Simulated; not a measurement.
# Si2Pt2La, r2SCAN: a self-consistent calculation at fixed positions

Program: an electronic-structure code (development build), plane waves with its own PAW datasets. The cell matches entry 1538217 of the Crystallography Open Database, at 0.990 times its volume per atom.

## Input

Lengths are in Å, energies in eV and positions fractional. Keys for the starting density, mixing and convergence are left out.

```yaml
crystal:
  lattice:
    - [0.0, 4.272668, 0.0]
    - [4.272668, 0.0, 0.0]
    - [2.136334, 2.136334, -4.897557]
  atoms:
    - { symbol: Si, position: [0.375, 0.375, 0.25] }
    - { symbol: Si, position: [0.625, 0.625, 0.75] }
    - { symbol: Pt, position: [0.75, 0.25, 0.5] }
    - { symbol: Pt, position: [0.25, 0.75, 0.5] }
    - { symbol: La, position: [0.0, 0.0, 0.0] }
kpoints:
  mp_grid: { grid: [5, 5, 4], shift: [0.0, 0.0, 0.5] }
magnetization:
  spin_polarized: false
scf:
  occupations: { method: cold, width: 0.0565 }
  lower_state_search: "off"
hamiltonian:
  pseudopotentials: { kind: paw }
  xc: r2scan
basis:
  ecutwfc: 500
```

## Result

- Free energy: -32621.7787 eV per cell, -6524.3557 eV per atom (its zero depends on the PAW datasets)
- Energy extrapolated to zero smearing: -32621.7782 eV per cell
- Valence electrons: 55
- k-points at the start of the run: 30
- Spin: not polarised

Electrons near each atom are the smooth valence density's integral over a sphere (radii in Å: Si 1.40, Pt 1.40, La 1.40). The spheres may overlap, only waves up to 11 Å⁻¹ are summed, and the values aren't ionic charges.

| Atom | Electrons |
|---|---|
| Si 1 | 3.77 |
| Si 2 | 3.77 |
| Pt 3 | 17.27 |
| Pt 4 | 17.27 |
| La 5 | 8.23 |

Long-wave Fourier components of the smooth valence density, as its integral over the cell times exp(-iG·r), in electrons:

| h k l | d, Å | Re | Im |
|---|---|---|---|
| 0 0 1 | 4.898 | -22.3 | 0.00 |
| 0 1 0 | 3.916 | 3.11 | 0.00 |
| 0 1 1 | 3.916 | 3.11 | 0.00 |
| 1 0 0 | 3.916 | 3.11 | 0.00 |
| 1 0 1 | 3.916 | 3.11 | 0.00 |
| 1 1 1 | 3.021 | -15.8 | 0.00 |
| 1 -1 0 | 3.021 | -15.8 | 0.00 |
| 0 1 2 | 2.594 | 3.83 | 0.00 |
| 0 1 -1 | 2.594 | 3.82 | 0.00 |
| 1 0 2 | 2.594 | 3.83 | 0.00 |
| 1 0 -1 | 2.594 | 3.82 | 0.00 |
| 1 1 0 | 2.571 | 21.4 | 0.00 |
| 1 1 2 | 2.571 | 21.4 | 0.00 |
| 1 -1 1 | 2.571 | 21.4 | 0.00 |

This state isn't known to be the ground state.
